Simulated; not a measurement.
# Cu2Bi2Ba2, r2SCAN: a self-consistent calculation at fixed positions

Program: an electronic-structure code (development build), plane waves with its own PAW datasets. The cell matches entry 1527798 of the Crystallography Open Database, at 1.018 times its volume per atom.

## Input

Lengths are in Å, energies in eV and positions fractional. Keys for the starting density, mixing and convergence are left out.

```yaml
crystal:
  lattice:
    - [4.754684, 0.0, 0.0]
    - [-2.377342, 4.117681, 0.0]
    - [0.0, 0.0, 9.495282]
  atoms:
    - { symbol: Cu, position: [0.3333, 0.6667, 0.75] }
    - { symbol: Cu, position: [0.6666, 0.3333, 0.25] }
    - { symbol: Bi, position: [0.3333, 0.6667, 0.25] }
    - { symbol: Bi, position: [0.6666, 0.3333, 0.75] }
    - { symbol: Ba, position: [0.0, 0.0, 0.0] }
    - { symbol: Ba, position: [0.0, 0.0, 0.5] }
kpoints:
  mp_grid: { grid: [5, 5, 2], shift: [0.0, 0.0, 0.0] }
magnetization:
  spin_polarized: false
scf:
  occupations: { method: gaussian, width: 0.1069 }
  lower_state_search: "off"
hamiltonian:
  pseudopotentials: { kind: paw }
  xc: r2scan
basis:
  ecutwfc: 500
```

## Result

- Free energy: -50017.5011 eV per cell, -8336.2502 eV per atom (its zero depends on the PAW datasets)
- Energy extrapolated to zero smearing: -50017.4993 eV per cell
- Valence electrons: 88
- k-points at the start of the run: 18
- Spin: not polarised

Electrons near each atom are the smooth valence density's integral over a sphere (radii in Å: Cu 1.40, Bi 1.40, Ba 1.40). The spheres may overlap, only waves up to 11 Å⁻¹ are summed, and the values aren't ionic charges.

| Atom | Electrons |
|---|---|
| Cu 1 | 18.37 |
| Cu 2 | 18.37 |
| Bi 3 | 13.04 |
| Bi 4 | 13.04 |
| Ba 5 | 7.39 |
| Ba 6 | 7.39 |

Long-wave Fourier components of the smooth valence density, as the integral over the cell of the density times exp(-iG·r), in electrons:

| h k l | d, Å | Re | Im |
|---|---|---|---|
| 0 0 2 | 4.748 | -44.5 | 0.00 |
| 0 1 0 | 4.118 | -16.2 | 0.00 |
| 1 0 0 | 4.118 | -16.2 | -0.01 |
| 1 -1 0 | 4.118 | -16.2 | -0.01 |
| 0 1 1 | 3.778 | -10.5 | 0.00 |
| 0 1 -1 | 3.778 | 10.5 | 0.00 |
| 1 0 1 | 3.778 | 10.5 | 0.00 |
| 1 0 -1 | 3.778 | -10.5 | 0.00 |
| 1 -1 1 | 3.778 | -10.5 | 0.00 |
| 1 -1 -1 | 3.778 | 10.5 | 0.00 |
| 0 1 2 | 3.111 | 30.3 | 0.00 |
| 0 1 -2 | 3.111 | 30.3 | 0.00 |
| 1 0 2 | 3.111 | 30.3 | 0.01 |
| 1 0 -2 | 3.111 | 30.3 | 0.01 |

This state isn't known to be the ground state.
